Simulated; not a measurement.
# Pd3Nb, PBE: a self-consistent calculation at fixed positions

Program: an electronic-structure code (development build), plane waves with its own PAW datasets. The cell is a known structure type with other elements put in, at an estimated volume. It was generated, and needn't be a real material.

## Input

Lengths are in Å, energies in eV and positions fractional. Keys for the starting density, mixing and convergence are left out.

```yaml
crystal:
  lattice:
    - [3.898777, 0.0, 0.0]
    - [0.0, 3.898777, 0.0]
    - [0.0, 0.0, 3.898777]
  atoms:
    - { symbol: Pd, position: [0.0, 0.5, 0.5] }
    - { symbol: Pd, position: [0.5, 0.0, 0.5] }
    - { symbol: Pd, position: [0.5, 0.5, 0.0] }
    - { symbol: Nb, position: [0.0, 0.0, 0.0] }
kpoints:
  mp_grid: { grid: [5, 5, 5], shift: [0.5, 0.5, 0.5] }
magnetization:
  spin_polarized: false
scf:
  occupations: { method: fermi_dirac }
  lower_state_search: "off"
hamiltonian:
  pseudopotentials: { kind: paw }
  xc: pbe
basis:
  ecutwfc: 420
```

## Result

- Free energy: -25471.9959 eV per cell, -6367.9990 eV per atom (its zero depends on the PAW datasets)
- Energy extrapolated to zero smearing: -25471.9106 eV per cell
- Valence electrons: 67
- k-points at the start of the run: 10
- Spin: not polarised

Electrons near each atom are the smooth valence density's integral over a sphere (radii in Å: Pd 1.40, Nb 1.40). The spheres may overlap, only waves up to 11 Å⁻¹ are summed, and the values aren't ionic charges.

| Atom | Electrons |
|---|---|
| Pd 1 | 17.55 |
| Pd 2 | 17.55 |
| Pd 3 | 17.55 |
| Nb 4 | 11.38 |

Long-wave Fourier components of the smooth valence density, as the integral over the cell of the density times exp(-iG·r), in electrons:

| h k l | d, Å | Re | Im |
|---|---|---|---|
| 0 0 1 | 3.899 | -5.20 | 0.00 |
| 0 1 0 | 3.899 | -5.20 | 0.00 |
| 1 0 0 | 3.899 | -5.20 | 0.00 |
| 0 1 1 | 2.757 | -4.72 | 0.00 |
| 0 1 -1 | 2.757 | -4.72 | 0.00 |
| 1 0 1 | 2.757 | -4.72 | 0.00 |
| 1 0 -1 | 2.757 | -4.72 | 0.00 |
| 1 1 0 | 2.757 | -4.72 | 0.00 |
| 1 -1 0 | 2.757 | -4.72 | 0.00 |
| 1 1 1 | 2.251 | 30.6 | 0.00 |
| 1 1 -1 | 2.251 | 30.6 | 0.00 |
| 1 -1 1 | 2.251 | 30.6 | 0.00 |
| 1 -1 -1 | 2.251 | 30.6 | 0.00 |
| 0 0 2 | 1.949 | 24.7 | 0.00 |

This state isn't known to be the ground state.
